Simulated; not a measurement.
# Ga2N2, a composed functional: a self-consistent calculation at fixed positions

Program: an electronic-structure code (development build), plane waves with its own PAW datasets. The cell is a known structure type with other elements put in, at an estimated volume, with no exact symmetry. It was generated, and needn't be a real material.

## Input

Lengths are in Å, energies in eV and positions fractional. Keys for the starting density, mixing and convergence are left out.

```yaml
crystal:
  lattice:
    - [1.50518661, 2.74576969, -0.07330492]
    - [-1.5763794, 2.78687263, -0.052655]
    - [-0.03354542, -0.11814087, 5.18625056]
  atoms:
    - { symbol: Ga, position: [0.16746, 0.412934, 0.982721] }
    - { symbol: Ga, position: [0.64745, 0.682965, 0.51885] }
    - { symbol: "N", position: [0.324771, 0.361927, 0.405632] }
    - { symbol: "N", position: [0.629565, 0.687409, 0.850181] }
kpoints:
  mp_grid: { grid: [7, 7, 4], shift: [0.0, 0.5, 0.5] }
magnetization:
  spin_polarized: false
scf:
  occupations: { method: fermi_dirac }
  lower_state_search: "off"
hamiltonian:
  pseudopotentials: { kind: paw }
  xc:
    exchange: { pbe: { weight: 1.0, kappa: 0.894, mu: 0.2331 } }
    correlation: lyp
basis:
  ecutwfc: 420
```

## Result

- Free energy: -8350.8695 eV per cell, -2087.7174 eV per atom (its zero depends on the PAW datasets)
- Energy extrapolated to zero smearing: -8350.8695 eV per cell
- Valence electrons: 36
- k-points at the start of the run: 98
- Spin: not polarised

Electrons near each atom are the smooth valence density's integral over a sphere (radii in Å: Ga 1.40, N 1.02). The spheres may overlap, only waves up to 11 Å⁻¹ are summed, and the values aren't ionic charges.

| Atom | Electrons |
|---|---|
| Ga 1 | 13.29 |
| Ga 2 | 13.68 |
| N 3 | 5.05 |
| N 4 | 5.45 |

Long-wave Fourier components of the smooth valence density, as its integral over the cell times exp(-iG·r), in electrons:

| h k l | d, Å | Re | Im |
|---|---|---|---|
| 0 0 1 | 5.182 | -1.12 | 3.62 |
| 1 1 0 | 2.763 | -14.4 | -3.38 |
| 0 1 0 | 2.722 | -14.2 | 3.95 |
| 1 0 0 | 2.661 | -4.59 | -1.02 |
| 0 0 2 | 2.591 | 16.4 | 5.73 |
| 1 1 -1 | 2.486 | -7.08 | 8.70 |
| 0 1 -1 | 2.420 | 1.14 | -7.00 |
| 1 0 -1 | 2.401 | 11.7 | -8.84 |
| 0 1 1 | 2.400 | -6.41 | -8.98 |
| 1 1 1 | 2.393 | 1.11 | 5.48 |
| 1 0 1 | 2.335 | 5.38 | -10.7 |
| 1 1 -2 | 1.935 | -7.05 | 0.67 |
| 1 0 -2 | 1.889 | -3.27 | -1.20 |
| 0 1 -2 | 1.886 | -10.3 | 3.83 |

This state isn't known to be the ground state.
